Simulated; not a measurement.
# CsBr, a composed functional: a self-consistent calculation at fixed positions

Program: an electronic-structure code (development build), plane waves with its own PAW datasets. The cell is strained, with displaced atoms. It was generated, and needn't be a real material.

## Input

Lengths are in Å, energies in eV and positions fractional. Keys for the starting density, mixing and convergence are left out.

```yaml
crystal:
  lattice:
    - [4.275171, 0.034582, -0.015545]
    - [0.034582, 4.288901, -0.040749]
    - [-0.015545, -0.040749, 4.310955]
  atoms:
    - { symbol: Cs, position: [0.019539, 0.034296, 0.078079] }
    - { symbol: Br, position: [0.523252, 0.590518, 0.551496] }
kpoints:
  mp_grid: { grid: [3, 3, 3], shift: [0, 0, 0] }
magnetization:
  spin_polarized: false
scf:
  occupations: { method: fermi_dirac }
hamiltonian:
  pseudopotentials: { kind: paw }
  xc: { exchange: pbe, correlation: pbe, exx: { coeff: 0.059 } }
basis:
  ecutwfc: 420
```

## Result

The hybrid ran on the mesh above. Its free energy and density were then corrected to a 4×4×4 mesh, by adding the change that a PBE run showed between the two meshes.

- Free energy: -8458.8244 eV per cell, -4229.4122 eV per atom (its zero depends on the PAW datasets)
- Valence electrons: 16
- k-points at the start of the run: 14
- Spin: not polarised

Electrons near each atom are the smooth valence density's integral over a sphere (radii in Å: Cs 1.40, Br 1.40). The spheres may overlap, only waves up to 11 Å⁻¹ are summed, and the values aren't ionic charges.

| Atom | Electrons |
|---|---|
| Cs 1 | 6.69 |
| Br 2 | 6.10 |

Long-wave Fourier components of the smooth valence density, as its integral over the cell times exp(-iG·r), in electrons:

| h k l | d, Å | Re | Im |
|---|---|---|---|
| 0 0 1 | 4.310 | -0.02 | -0.88 |
| 0 1 0 | 4.288 | 0.95 | 1.46 |
| 1 0 0 | 4.275 | 0.33 | 0.07 |
| 0 1 -1 | 3.069 | 5.95 | 0.11 |
| 1 1 0 | 3.052 | 5.18 | -2.99 |
| 1 0 -1 | 3.046 | 5.81 | 1.63 |
| 1 0 1 | 3.025 | 5.11 | -3.08 |
| 0 1 1 | 3.012 | 4.12 | -4.23 |
| 1 -1 0 | 3.003 | 5.62 | 1.47 |
| 1 1 -1 | 2.513 | 0.19 | 1.00 |
| 1 -1 1 | 2.474 | -0.07 | -0.89 |
| 1 1 1 | 2.469 | 0.34 | 0.17 |
| 1 -1 -1 | 2.455 | 0.22 | -0.19 |
| 0 0 2 | 2.155 | 1.40 | -1.45 |

This state isn't known to be the ground state.
